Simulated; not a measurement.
# H4O5SnNa, r2SCAN: a self-consistent calculation at fixed positions

Program: an electronic-structure code (development build), plane waves with its own PAW datasets. The system is an isolated atom, molecule or cluster in a periodic box.

## Input

Lengths are in Å, energies in eV and positions fractional. Keys for the starting density, mixing and convergence are left out.

```yaml
crystal:
  lattice:
    - [11.096252, 0.0, 0.0]
    - [0.0, 12.244566, 0.0]
    - [0.0, 0.0, 10.473305]
  atoms:
    - { symbol: H, position: [0.331812347, 0.503696222, 0.435218042] }
    - { symbol: O, position: [0.40674485, 0.454148374, 0.446650667] }
    - { symbol: Sn, position: [0.573434637, 0.52708949, 0.503130036] }
    - { symbol: O, position: [0.65853878, 0.439277012, 0.351548378] }
    - { symbol: O, position: [0.495411589, 0.616078163, 0.648451622] }
    - { symbol: O, position: [0.582946677, 0.396080257, 0.629831239] }
    - { symbol: O, position: [0.55671328, 0.666012678, 0.379022446] }
    - { symbol: H, position: [0.474148991, 0.699305522, 0.386770156] }
    - { symbol: H, position: [0.415469523, 0.655152929, 0.63782427] }
    - { symbol: H, position: [0.668187653, 0.356175117, 0.626836758] }
    - { symbol: Na, position: [0.416347605, 0.300694478, 0.59712186] }
kpoints:
  mp_grid: { grid: [1, 1, 1], shift: [0.0, 0.0, 0.0] }
magnetization:
  spin_polarized: true
scf:
  occupations: { method: fermi_dirac }
hamiltonian:
  pseudopotentials: { kind: paw }
  xc: r2scan
basis:
  ecutwfc: 500
```

## Result

- Free energy: -10429.1868 eV per cell, -948.1079 eV per atom (its zero depends on the PAW datasets)
- Energy extrapolated to zero smearing: -10429.1864 eV per cell
- Valence electrons: 57
- k-points at the start of the run: 1
- Spin: collinear
- Total spin moment of the cell: about 1.0 μB

Electrons near each atom are the smooth valence density's integral over a sphere (radii in Å: H 0.66, O 0.95, Sn 1.40, Na 1.40). The spheres may overlap, only waves up to 11 Å⁻¹ are summed, and the values aren't ionic charges. The spin moments are the program's own, from other spheres that don't overlap.

| Atom | Electrons | Spin moment, μB |
|---|---|---|
| H 1 | 0.89 | 0.00 |
| O 2 | 5.77 | 0.00 |
| Sn 3 | 12.29 | -0.01 |
| O 4 | 5.31 | 0.89 |
| O 5 | 5.78 | 0.00 |
| O 6 | 5.75 | 0.00 |
| O 7 | 5.74 | 0.00 |
| H 8 | 0.96 | 0.00 |
| H 9 | 0.93 | 0.00 |
| H 10 | 0.84 | 0.00 |
| Na 11 | 8.20 | 0.00 |

Long-wave Fourier components of the smooth valence density, as its integral over the cell times exp(-iG·r), in electrons:

| h k l | d, Å | Re | Im |
|---|---|---|---|
| 0 1 0 | 12.245 | -41.9 | -3.07 |
| 1 0 0 | 11.096 | -47.0 | 7.82 |
| 0 0 1 | 10.473 | -43.6 | 3.46 |
| 1 1 0 | 8.222 | 31.1 | -7.63 |
| 1 -1 0 | 8.222 | 36.8 | -8.85 |
| 0 1 1 | 7.959 | 38.0 | 2.35 |
| 0 1 -1 | 7.959 | 27.2 | 3.50 |
| 1 0 1 | 7.617 | 40.2 | -9.69 |
| 1 0 -1 | 7.617 | 32.2 | 0.04 |
| 1 1 1 | 6.467 | -30.4 | 6.46 |
| 1 1 -1 | 6.467 | -16.7 | 2.07 |
| 1 -1 1 | 6.467 | -26.9 | 9.14 |
| 1 -1 -1 | 6.467 | -32.8 | 4.28 |
| 0 2 0 | 6.122 | 12.7 | 2.52 |

This state isn't known to be the ground state.
